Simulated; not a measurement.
# Li2S2Rb2, a composed functional: a self-consistent calculation at fixed positions

Program: an electronic-structure code (development build), plane waves with its own PAW datasets. The cell matches entry 7223669 of the Crystallography Open Database, at 0.986 times its volume per atom.

## Input

Lengths are in Å, energies in eV and positions fractional. Keys for the starting density, mixing and convergence are left out.

```yaml
crystal:
  lattice:
    - [4.403319, 0.0, 0.0]
    - [0.0, 4.403319, 0.0]
    - [0.0, 0.0, 7.221085]
  atoms:
    - { symbol: Li, position: [0.0, 0.0, 0.0] }
    - { symbol: Li, position: [0.5, 0.5, 0.0] }
    - { symbol: S, position: [0.0, 0.5, 0.1798] }
    - { symbol: S, position: [0.5, 0.0, 0.8202] }
    - { symbol: Rb, position: [0.0, 0.5, 0.6576] }
    - { symbol: Rb, position: [0.5, 0.0, 0.3424] }
kpoints:
  mp_grid: { grid: [4, 4, 3], shift: [0.0, 0.0, 0.0] }
magnetization:
  spin_polarized: false
scf:
  occupations: { method: gaussian, width: 0.057 }
  lower_state_search: "off"
hamiltonian:
  pseudopotentials: { kind: paw }
  xc: { exchange: { pbe: 0.64, b88: 0.36 }, correlation: pbesol }
basis:
  ecutwfc: 420
```

## Result

- Free energy: -8787.6095 eV per cell, -1464.6016 eV per atom (its zero depends on the PAW datasets)
- Energy extrapolated to zero smearing: -8787.6095 eV per cell
- Valence electrons: 36
- k-points at the start of the run: 12
- Spin: not polarised

Electrons near each atom are the smooth valence density's integral over a sphere (radii in Å: Li 1.40, S 1.32, Rb 1.40). The spheres may overlap, only waves up to 11 Å⁻¹ are summed, and the values aren't ionic charges.

| Atom | Electrons |
|---|---|
| Li 1 | 2.76 |
| Li 2 | 2.76 |
| S 3 | 5.33 |
| S 4 | 5.33 |
| Rb 5 | 7.49 |
| Rb 6 | 7.49 |

Long-wave Fourier components of the smooth valence density, as its integral over the cell times exp(-iG·r), in electrons:

| h k l | d, Å | Re | Im |
|---|---|---|---|
| 0 0 1 | 7.221 | 1.63 | 0.00 |
| 0 1 1 | 3.760 | 0.00 | -2.05 |
| 0 1 -1 | 3.760 | 0.00 | 2.05 |
| 1 0 1 | 3.760 | 0.00 | 2.05 |
| 1 0 -1 | 3.760 | 0.00 | -2.05 |
| 0 0 2 | 3.611 | -4.66 | 0.00 |
| 1 1 0 | 3.114 | -10.8 | 0.00 |
| 1 -1 0 | 3.114 | -10.8 | 0.00 |
| 1 1 1 | 2.859 | 5.90 | 0.00 |
| 1 1 -1 | 2.859 | 5.90 | 0.00 |
| 1 -1 1 | 2.859 | 5.90 | 0.00 |
| 1 -1 -1 | 2.859 | 5.90 | 0.00 |
| 0 1 2 | 2.792 | 0.00 | 10.5 |
| 0 1 -2 | 2.792 | 0.00 | -10.5 |

This state isn't known to be the ground state.
